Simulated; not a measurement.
# Li4C4N4, PBE: a self-consistent calculation at fixed positions

Program: an electronic-structure code (development build), plane waves with its own PAW datasets. The cell matches entry 9008984 of the Crystallography Open Database, at 0.988 times its volume per atom.

## Input

Lengths are in Å, energies in eV and positions fractional. Keys for the starting density, mixing and convergence are left out.

```yaml
crystal:
  lattice:
    - [6.494683, 0.0, 0.0]
    - [0.0, 8.696102, 0.0]
    - [0.0, 0.0, 3.715517]
  atoms:
    - { symbol: Li, position: [0.471, 0.374, 0.25] }
    - { symbol: Li, position: [0.529, 0.626, 0.75] }
    - { symbol: Li, position: [0.971, 0.126, 0.75] }
    - { symbol: Li, position: [0.029, 0.874, 0.25] }
    - { symbol: C, position: [0.261, 0.19, 0.25] }
    - { symbol: C, position: [0.739, 0.81, 0.75] }
    - { symbol: C, position: [0.761, 0.31, 0.75] }
    - { symbol: C, position: [0.239, 0.69, 0.25] }
    - { symbol: "N", position: [0.142, 0.094, 0.25] }
    - { symbol: "N", position: [0.858, 0.906, 0.75] }
    - { symbol: "N", position: [0.642, 0.406, 0.75] }
    - { symbol: "N", position: [0.358, 0.594, 0.25] }
kpoints:
  mp_grid: { grid: [3, 2, 5], shift: [0.0, 0.5, 0.0] }
magnetization:
  spin_polarized: false
scf:
  occupations: { method: fermi_dirac }
  lower_state_search: "off"
hamiltonian:
  pseudopotentials: { kind: paw }
  xc: pbe
basis:
  ecutwfc: 420
```

## Result

- Free energy: -3361.3823 eV per cell, -280.1152 eV per atom (its zero depends on the PAW datasets)
- Energy extrapolated to zero smearing: -3361.3823 eV per cell
- Valence electrons: 48
- k-points at the start of the run: 6
- Spin: not polarised

Electrons near each atom are the smooth valence density's integral over a sphere (radii in Å: Li 1.40, C 1.06, N 1.02). The spheres may overlap, only waves up to 11 Å⁻¹ are summed, and the values aren't ionic charges.

| Atom | Electrons |
|---|---|
| Li 1 | 3.03 |
| Li 2 | 3.03 |
| Li 3 | 3.03 |
| Li 4 | 3.03 |
| C 5 | 4.64 |
| C 6 | 4.64 |
| C 7 | 4.64 |
| C 8 | 4.64 |
| N 9 | 5.44 |
| N 10 | 5.44 |
| N 11 | 5.44 |
| N 12 | 5.44 |

Long-wave Fourier components of the smooth valence density, as its integral over the cell times exp(-iG·r), in electrons:

| h k l | d, Å | Re | Im |
|---|---|---|---|
| 1 1 0 | 5.204 | 15.4 | 0.00 |
| 1 -1 0 | 5.204 | 15.4 | 0.00 |
| 0 2 0 | 4.348 | -2.71 | 0.00 |
| 1 2 0 | 3.613 | -16.8 | 0.00 |
| 1 -2 0 | 3.613 | 16.8 | 0.00 |
| 2 0 0 | 3.247 | -5.43 | 0.00 |
| 1 0 1 | 3.225 | -22.6 | 0.00 |
| 1 0 -1 | 3.225 | 22.6 | 0.00 |
| 2 1 0 | 3.042 | -3.97 | 0.00 |
| 2 -1 0 | 3.042 | 3.97 | 0.00 |
| 1 1 1 | 3.024 | 1.16 | 0.00 |
| 1 1 -1 | 3.024 | -1.16 | 0.00 |
| 1 -1 1 | 3.024 | -1.16 | 0.00 |
| 1 -1 -1 | 3.024 | 1.16 | 0.00 |

This state isn't known to be the ground state.
